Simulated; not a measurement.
# O8As4Rb4, PBE: a self-consistent calculation at fixed positions

Program: an electronic-structure code (development build), plane waves with its own PAW datasets. The cell matches entry 7222741 of the Crystallography Open Database, at 1.029 times its volume per atom.

## Input

Lengths are in Å, energies in eV and positions fractional. Keys for the starting density, mixing and convergence are left out.

```yaml
crystal:
  lattice:
    - [7.367453, 0.0, 0.0]
    - [0.0, 7.826846, 0.0]
    - [0.0, 0.0, 5.463244]
  atoms:
    - { symbol: O, position: [0.267, 0.0455, 0.25] }
    - { symbol: O, position: [0.733, 0.9545, 0.75] }
    - { symbol: O, position: [0.267, 0.4545, 0.75] }
    - { symbol: O, position: [0.733, 0.5455, 0.25] }
    - { symbol: As, position: [0.1463, 0.8635, 0.25] }
    - { symbol: As, position: [0.8537, 0.1365, 0.75] }
    - { symbol: As, position: [0.1463, 0.6365, 0.75] }
    - { symbol: As, position: [0.8537, 0.3635, 0.25] }
    - { symbol: Rb, position: [0.3615, 0.3967, 0.25] }
    - { symbol: Rb, position: [0.6385, 0.6033, 0.75] }
    - { symbol: Rb, position: [0.3615, 0.1033, 0.75] }
    - { symbol: Rb, position: [0.6385, 0.8967, 0.25] }
    - { symbol: O, position: [0.266, 0.75, 0.0] }
    - { symbol: O, position: [0.734, 0.25, 0.5] }
    - { symbol: O, position: [0.734, 0.25, 0.0] }
    - { symbol: O, position: [0.266, 0.75, 0.5] }
kpoints:
  mp_grid: { grid: [3, 3, 4], shift: [0.0, 0.5, 0.5] }
magnetization:
  spin_polarized: false
scf:
  occupations: { method: fermi_dirac }
  lower_state_search: "off"
hamiltonian:
  pseudopotentials: { kind: paw }
  xc: pbe
basis:
  ecutwfc: 420
```

## Result

- Free energy: -37037.6182 eV per cell, -2314.8511 eV per atom (its zero depends on the PAW datasets)
- Energy extrapolated to zero smearing: -37037.6182 eV per cell
- Valence electrons: 144
- k-points at the start of the run: 8
- Spin: not polarised

Electrons near each atom are the smooth valence density's integral over a sphere (radii in Å: O 0.95, As 1.40, Rb 1.40). The spheres may overlap, only waves up to 11 Å⁻¹ are summed, and the values aren't ionic charges.

| Atom | Electrons |
|---|---|
| O 1 | 5.76 |
| O 2 | 5.76 |
| O 3 | 5.76 |
| O 4 | 5.76 |
| As 5 | 15.26 |
| As 6 | 15.26 |
| As 7 | 15.26 |
| As 8 | 15.26 |
| Rb 9 | 7.49 |
| Rb 10 | 7.49 |
| Rb 11 | 7.49 |
| Rb 12 | 7.49 |
| O 13 | 5.75 |
| O 14 | 5.75 |
| O 15 | 5.75 |
| O 16 | 5.75 |

Long-wave Fourier components of the smooth valence density, as its integral over the cell times exp(-iG·r), in electrons:

| h k l | d, Å | Re | Im |
|---|---|---|---|
| 1 0 0 | 7.367 | 8.79 | 0.00 |
| 1 1 0 | 5.365 | 33.8 | 0.00 |
| 1 -1 0 | 5.365 | -33.8 | 0.00 |
| 0 2 0 | 3.913 | -3.70 | 0.00 |
| 1 1 1 | 3.828 | -29.9 | 0.00 |
| 1 1 -1 | 3.828 | 29.9 | 0.00 |
| 1 -1 1 | 3.828 | -29.9 | 0.00 |
| 1 -1 -1 | 3.828 | 29.9 | 0.00 |
| 2 0 0 | 3.684 | -54.0 | 0.00 |
| 1 2 0 | 3.456 | -7.27 | 0.00 |
| 1 -2 0 | 3.456 | -7.27 | 0.00 |
| 2 1 0 | 3.333 | 39.1 | 0.00 |
| 2 -1 0 | 3.333 | -39.1 | 0.00 |
| 0 2 1 | 3.181 | 47.7 | 0.00 |

This state isn't known to be the ground state.
